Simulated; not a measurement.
# RbAs4O6Br, BLYP: a self-consistent calculation at fixed positions

Program: an electronic-structure code (development build), plane waves with its own PAW datasets. The cell is a slab in vacuum. It was generated, and needn't be a real material.

## Input

Lengths are in Å, energies in eV and positions fractional. Keys for the starting density, mixing and convergence are left out.

```yaml
crystal:
  lattice:
    - [5.348084, 0.0, 0.0]
    - [-0.211947, 9.20473, 0.0]
    - [0.0, 0.0, 20.25295768]
  atoms:
    - { symbol: Rb, position: [0.405729, 0.513669, 0.56560365] }
    - { symbol: As, position: [0.936972, 0.206942, 0.50146555] }
    - { symbol: As, position: [0.417062, 0.201366, 0.42306627] }
    - { symbol: As, position: [0.939077, 0.775943, 0.51095242] }
    - { symbol: As, position: [0.413757, 0.768043, 0.41969179] }
    - { symbol: O, position: [0.166324, 0.308635, 0.46365664] }
    - { symbol: O, position: [0.937543, 0.289478, 0.57096307] }
    - { symbol: O, position: [0.665177, 0.306654, 0.45620459] }
    - { symbol: O, position: [0.678909, 0.676597, 0.46267802] }
    - { symbol: O, position: [0.933718, 0.680082, 0.58030821] }
    - { symbol: O, position: [0.192208, 0.683393, 0.46174453] }
    - { symbol: Br, position: [0.459218, 0.995572, 0.57212775] }
kpoints:
  mp_grid: { grid: [4, 2, 1], shift: [0.0, 0.0, 0.0] }
magnetization:
  spin_polarized: false
scf:
  occupations: { method: fermi_dirac }
hamiltonian:
  pseudopotentials: { kind: paw }
  xc: blyp
efield:
  axis: 3
  dipole_correction: true
  amplitude: 0.213
basis:
  ecutwfc: 420
```

## Result

- Free energy: -28953.5834 eV per cell, -2412.7986 eV per atom (its zero depends on the PAW datasets)
- Energy extrapolated to zero smearing: -28953.5324 eV per cell
- Valence electrons: 112
- k-points at the start of the run: 6
- Spin: not polarised

Electrons near each atom are the smooth valence density's integral over a sphere (radii in Å: Rb 1.40, As 1.40, O 0.95, Br 1.40). The spheres may overlap, only waves up to 11 Å⁻¹ are summed, and the values aren't ionic charges.

| Atom | Electrons |
|---|---|
| Rb 1 | 7.44 |
| As 2 | 15.76 |
| As 3 | 14.43 |
| As 4 | 15.04 |
| As 5 | 14.82 |
| O 6 | 5.79 |
| O 7 | 5.75 |
| O 8 | 5.69 |
| O 9 | 5.65 |
| O 10 | 5.68 |
| O 11 | 5.85 |
| Br 12 | 5.88 |

Long-wave Fourier components of the smooth valence density, as the integral over the cell of the density times exp(-iG·r), in electrons:

| h k l | d, Å | Re | Im |
|---|---|---|---|
| 0 0 1 | 20.253 | -104 | -6.55 |
| 0 0 2 | 10.127 | 81.3 | 11.8 |
| 0 1 0 | 9.205 | -2.81 | 0.97 |
| 0 1 1 | 8.380 | 1.78 | -3.03 |
| 0 1 -1 | 8.380 | 3.77 | 1.84 |
| 0 1 2 | 6.811 | -0.65 | 3.55 |
| 0 1 -2 | 6.811 | -4.47 | -4.25 |
| 0 0 3 | 6.751 | -51.3 | -14.8 |
| 0 1 3 | 5.444 | -0.75 | -2.38 |
| 0 1 -3 | 5.444 | 4.58 | 5.16 |
| 1 0 0 | 5.347 | 0.90 | -3.96 |
| 1 0 1 | 5.170 | -9.67 | 14.3 |
| 1 0 -1 | 5.170 | 2.87 | -9.36 |
| 0 0 4 | 5.063 | 21.5 | 15.4 |

This state isn't known to be the ground state.
